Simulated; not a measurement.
# K2LiFO6, r2SCAN: a self-consistent calculation at fixed positions

Program: an electronic-structure code (development build), plane waves with its own PAW datasets. The cell is a known structure type with other elements put in, at an estimated volume. It was generated, and needn't be a real material.

## Input

Lengths are in Å, energies in eV and positions fractional. Keys for the starting density, mixing and convergence are left out.

```yaml
crystal:
  lattice:
    - [0.0, 3.725844, 3.725844]
    - [3.725844, 0.0, 3.725844]
    - [3.725844, 3.725844, 0.0]
  atoms:
    - { symbol: K, position: [0.25, 0.25, 0.25] }
    - { symbol: K, position: [0.75, 0.75, 0.75] }
    - { symbol: Li, position: [0.5, 0.5, 0.5] }
    - { symbol: F, position: [0.0, 0.0, 0.0] }
    - { symbol: O, position: [0.7689, 0.2311, 0.2311] }
    - { symbol: O, position: [0.2311, 0.7689, 0.2311] }
    - { symbol: O, position: [0.2311, 0.7689, 0.7689] }
    - { symbol: O, position: [0.7689, 0.2311, 0.7689] }
    - { symbol: O, position: [0.2311, 0.2311, 0.7689] }
    - { symbol: O, position: [0.7689, 0.7689, 0.2311] }
kpoints:
  mp_grid: { grid: [4, 4, 4], shift: [0.0, 0.0, 0.0] }
magnetization:
  spin_polarized: false
scf:
  occupations: { method: gaussian, width: 0.157 }
  lower_state_search: "off"
hamiltonian:
  pseudopotentials: { kind: paw }
  xc: r2scan
basis:
  ecutwfc: 500
```

## Result

- Free energy: -7485.7327 eV per cell, -748.5733 eV per atom (its zero depends on the PAW datasets)
- Energy extrapolated to zero smearing: -7485.6921 eV per cell
- Valence electrons: 64
- k-points at the start of the run: 8
- Spin: not polarised

Electrons near each atom are the smooth valence density's integral over a sphere (radii in Å: K 1.40, Li 1.40, F 0.96, O 0.95). The spheres may overlap, only waves up to 11 Å⁻¹ are summed, and the values aren't ionic charges.

| Atom | Electrons |
|---|---|
| K 1 | 8.03 |
| K 2 | 8.03 |
| Li 3 | 3.73 |
| F 4 | 6.60 |
| O 5 | 5.36 |
| O 6 | 5.36 |
| O 7 | 5.36 |
| O 8 | 5.36 |
| O 9 | 5.36 |
| O 10 | 5.36 |

Long-wave Fourier components of the smooth valence density, as its integral over the cell times exp(-iG·r), in electrons:

| h k l | d, Å | Re | Im |
|---|---|---|---|
| 0 0 1 | 4.302 | 7.30 | 0.00 |
| 0 1 0 | 4.302 | 7.30 | 0.00 |
| 1 0 0 | 4.302 | 7.30 | 0.00 |
| 1 1 1 | 4.302 | 7.30 | 0.00 |
| 0 1 1 | 3.726 | 5.48 | 0.00 |
| 1 0 1 | 3.726 | 5.48 | 0.00 |
| 1 1 0 | 3.726 | 5.48 | 0.00 |
| 0 1 -1 | 2.635 | 7.74 | 0.00 |
| 1 0 -1 | 2.635 | 7.74 | 0.00 |
| 1 1 2 | 2.635 | 7.74 | 0.00 |
| 1 -1 0 | 2.635 | 7.74 | 0.00 |
| 1 2 1 | 2.635 | 7.74 | 0.00 |
| 2 1 1 | 2.635 | 7.74 | 0.00 |
| 0 1 2 | 2.247 | 1.83 | 0.00 |

This state isn't known to be the ground state.
